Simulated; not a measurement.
# Fe6Ga6Sc, a composed functional: a self-consistent calculation at fixed positions

Program: an electronic-structure code (development build), plane waves with its own PAW datasets. The cell is strained, with displaced atoms. It was generated, and needn't be a real material.

## Input

Lengths are in Å, energies in eV and positions fractional. Keys for the starting density, mixing and convergence are left out.

```yaml
crystal:
  lattice:
    - [0.009581, -0.013142, 4.986942]
    - [4.208923, -4.299415, 2.512833]
    - [4.197803, 4.297909, -2.496706]
  atoms:
    - { symbol: Fe, position: [0.479695, 0.76332, 0.757261] }
    - { symbol: Fe, position: [0.503386, 0.238911, 0.233072] }
    - { symbol: Ga, position: [0.332842, 0.1591, 0.829642] }
    - { symbol: Ga, position: [0.646053, 0.83787, 0.153061] }
    - { symbol: Ga, position: [0.01521, 0.352318, 0.342211] }
    - { symbol: Ga, position: [0.993094, 0.665316, 0.663024] }
    - { symbol: Sc, position: [0.997144, 0.980891, 0.997572] }
    - { symbol: Ga, position: [0.348638, 0.659159, 0.342413] }
    - { symbol: Ga, position: [0.654804, 0.348741, 0.659409] }
    - { symbol: Fe, position: [0.505135, 0.000414, 0.503387] }
    - { symbol: Fe, position: [0.994747, 0.997253, 0.507307] }
    - { symbol: Fe, position: [0.51481, 0.480396, 0.998424] }
    - { symbol: Fe, position: [0.006195, 0.486981, 0.99909] }
kpoints:
  mp_grid: { grid: [4, 3, 3], shift: [0.5, 0.5, 0.0] }
magnetization:
  spin_polarized: false
scf:
  occupations: { method: fermi_dirac }
  lower_state_search: "off"
hamiltonian:
  pseudopotentials: { kind: paw }
  xc:
    exchange: { pbe: { weight: 1.0, kappa: 0.677, mu: 0.2537 } }
    correlation: pbe
basis:
  ecutwfc: 420
```

## Result

- Free energy: -51862.1213 eV per cell, -3989.3939 eV per atom (its zero depends on the PAW datasets)
- Energy extrapolated to zero smearing: -51861.7314 eV per cell
- Valence electrons: 185
- k-points at the start of the run: 18
- Spin: not polarised

Electrons near each atom are the smooth valence density's integral over a sphere (radii in Å: Fe 1.40, Ga 1.40, Sc 1.40). The spheres may overlap, only waves up to 11 Å⁻¹ are summed, and the values aren't ionic charges.

| Atom | Electrons |
|---|---|
| Fe 1 | 16.12 |
| Fe 2 | 16.08 |
| Ga 3 | 12.45 |
| Ga 4 | 12.38 |
| Ga 5 | 12.20 |
| Ga 6 | 12.27 |
| Sc 7 | 9.52 |
| Ga 8 | 12.26 |
| Ga 9 | 12.29 |
| Fe 10 | 16.03 |
| Fe 11 | 16.02 |
| Fe 12 | 16.04 |
| Fe 13 | 16.05 |

Long-wave Fourier components of the smooth valence density, as its integral over the cell times exp(-iG·r), in electrons:

| h k l | d, Å | Re | Im |
|---|---|---|---|
| 0 1 0 | 6.007 | -1.92 | -0.51 |
| 0 0 1 | 6.005 | -1.30 | 2.38 |
| 1 1 -1 | 4.322 | -19.7 | -2.41 |
| 1 0 0 | 4.302 | -21.4 | -0.89 |
| 1 1 0 | 4.296 | -5.01 | 0.77 |
| 0 1 -1 | 4.292 | -15.1 | -4.06 |
| 1 0 -1 | 4.282 | -5.96 | -0.75 |
| 0 1 1 | 4.203 | -38.2 | -0.45 |
| 1 2 -1 | 3.044 | -4.14 | 1.82 |
| 1 1 -2 | 3.038 | -4.67 | 2.37 |
| 1 0 1 | 3.029 | -3.83 | 1.80 |
| 1 -1 0 | 3.025 | -5.49 | -1.35 |
| 1 2 0 | 3.018 | 3.97 | 4.03 |
| 1 1 1 | 3.011 | 2.85 | 1.68 |

This state isn't known to be the ground state.
